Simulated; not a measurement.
# Ge3Ba, r2SCAN: a self-consistent calculation at fixed positions

Program: an electronic-structure code (development build), plane waves with its own PAW datasets. The cell is a known structure type with other elements put in, at an estimated volume. It was generated, and needn't be a real material.

## Input

Lengths are in Å, energies in eV and positions fractional. Keys for the starting density, mixing and convergence are left out.

```yaml
crystal:
  lattice:
    - [4.467342, 0.0, 0.0]
    - [0.0, 4.467342, 0.0]
    - [0.0, 0.0, 4.467342]
  atoms:
    - { symbol: Ge, position: [0.0, 0.5, 0.5] }
    - { symbol: Ge, position: [0.5, 0.0, 0.5] }
    - { symbol: Ge, position: [0.5, 0.5, 0.0] }
    - { symbol: Ba, position: [0.0, 0.0, 0.0] }
kpoints:
  mp_grid: { grid: [4, 4, 4], shift: [0.5, 0.5, 0.5] }
magnetization:
  spin_polarized: false
scf:
  occupations: { method: cold, width: 0.0853 }
  lower_state_search: "off"
hamiltonian:
  pseudopotentials: { kind: paw }
  xc: r2scan
basis:
  ecutwfc: 500
```

## Result

- Free energy: -18872.8806 eV per cell, -4718.2202 eV per atom (its zero depends on the PAW datasets)
- Energy extrapolated to zero smearing: -18872.8783 eV per cell
- Valence electrons: 52
- k-points at the start of the run: 4
- Spin: not polarised

Electrons near each atom are the smooth valence density's integral over a sphere (radii in Å: Ge 1.40, Ba 1.40). The spheres may overlap, only waves up to 11 Å⁻¹ are summed, and the values aren't ionic charges.

| Atom | Electrons |
|---|---|
| Ge 1 | 12.80 |
| Ge 2 | 12.80 |
| Ge 3 | 12.80 |
| Ba 4 | 7.72 |

Long-wave Fourier components of the smooth valence density, as its integral over the cell times exp(-iG·r), in electrons:

| h k l | d, Å | Re | Im |
|---|---|---|---|
| 0 0 1 | 4.467 | -5.60 | 0.00 |
| 0 1 0 | 4.467 | -5.60 | 0.00 |
| 1 0 0 | 4.467 | -5.60 | 0.00 |
| 0 1 1 | 3.159 | -6.21 | 0.00 |
| 0 1 -1 | 3.159 | -6.21 | 0.00 |
| 1 0 1 | 3.159 | -6.21 | 0.00 |
| 1 0 -1 | 3.159 | -6.21 | 0.00 |
| 1 1 0 | 3.159 | -6.21 | 0.00 |
| 1 -1 0 | 3.159 | -6.21 | 0.00 |
| 1 1 1 | 2.579 | 28.7 | 0.00 |
| 1 1 -1 | 2.579 | 28.7 | 0.00 |
| 1 -1 1 | 2.579 | 28.7 | 0.00 |
| 1 -1 -1 | 2.579 | 28.7 | 0.00 |
| 0 0 2 | 2.234 | 25.3 | 0.00 |

This state isn't known to be the ground state.
